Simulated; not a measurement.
# PbAs2O6, PBE: a self-consistent calculation at fixed positions

Program: an electronic-structure code (development build), plane waves with its own PAW datasets. The cell is a known structure type with other elements put in, at an estimated volume. It was generated, and needn't be a real material.

## Input

Lengths are in Å, energies in eV and positions fractional. Keys for the starting density, mixing and convergence are left out.

```yaml
crystal:
  lattice:
    - [4.982707, 0.0, 0.0]
    - [-2.491354, 4.315153, 0.0]
    - [0.0, 0.0, 5.02307]
  atoms:
    - { symbol: Pb, position: [0.0, 0.0, 0.0] }
    - { symbol: As, position: [0.3333, 0.6667, 0.5] }
    - { symbol: As, position: [0.6667, 0.3333, 0.5] }
    - { symbol: O, position: [0.6243, 0.0, 0.2913] }
    - { symbol: O, position: [0.0, 0.6243, 0.2913] }
    - { symbol: O, position: [0.3757, 0.3757, 0.2913] }
    - { symbol: O, position: [0.0, 0.3757, 0.7087] }
    - { symbol: O, position: [0.3757, 0.0, 0.7087] }
    - { symbol: O, position: [0.6243, 0.6243, 0.7087] }
kpoints:
  mp_grid: { grid: [4, 4, 4], shift: [0.0, 0.0, 0.5] }
magnetization:
  spin_polarized: false
scf:
  occupations: { method: gaussian, width: 0.2144 }
  lower_state_search: "off"
hamiltonian:
  pseudopotentials: { kind: paw }
  xc: pbe
basis:
  ecutwfc: 420
```

## Result

- Free energy: -25018.9115 eV per cell, -2779.8791 eV per atom (its zero depends on the PAW datasets)
- Energy extrapolated to zero smearing: -25018.9115 eV per cell
- Valence electrons: 80
- k-points at the start of the run: 20
- Spin: not polarised

Electrons near each atom are the smooth valence density's integral over a sphere (radii in Å: Pb 1.40, As 1.40, O 0.95). The spheres may overlap, only waves up to 11 Å⁻¹ are summed, and the values aren't ionic charges.

| Atom | Electrons |
|---|---|
| Pb 1 | 11.98 |
| As 2 | 15.63 |
| As 3 | 15.63 |
| O 4 | 5.74 |
| O 5 | 5.74 |
| O 6 | 5.74 |
| O 7 | 5.74 |
| O 8 | 5.74 |
| O 9 | 5.74 |

Long-wave Fourier components of the smooth valence density, as its integral over the cell times exp(-iG·r), in electrons:

| h k l | d, Å | Re | Im |
|---|---|---|---|
| 0 0 1 | 5.023 | -22.4 | 0.00 |
| 1 0 0 | 4.315 | -6.20 | 0.00 |
| 0 1 0 | 4.315 | -6.20 | 0.00 |
| 1 -1 0 | 4.315 | -6.21 | 0.00 |
| 1 0 1 | 3.273 | 19.4 | 0.00 |
| 1 0 -1 | 3.273 | 19.4 | 0.00 |
| 0 1 1 | 3.273 | 19.4 | 0.00 |
| 0 1 -1 | 3.273 | 19.4 | 0.00 |
| 1 -1 1 | 3.273 | 19.4 | 0.00 |
| 1 -1 -1 | 3.273 | 19.4 | 0.00 |
| 0 0 2 | 2.511 | 3.33 | 0.00 |
| 1 1 0 | 2.491 | 12.3 | 0.00 |
| 2 -1 0 | 2.491 | 12.3 | 0.00 |
| 1 -2 0 | 2.491 | 12.3 | 0.00 |

This state isn't known to be the ground state.
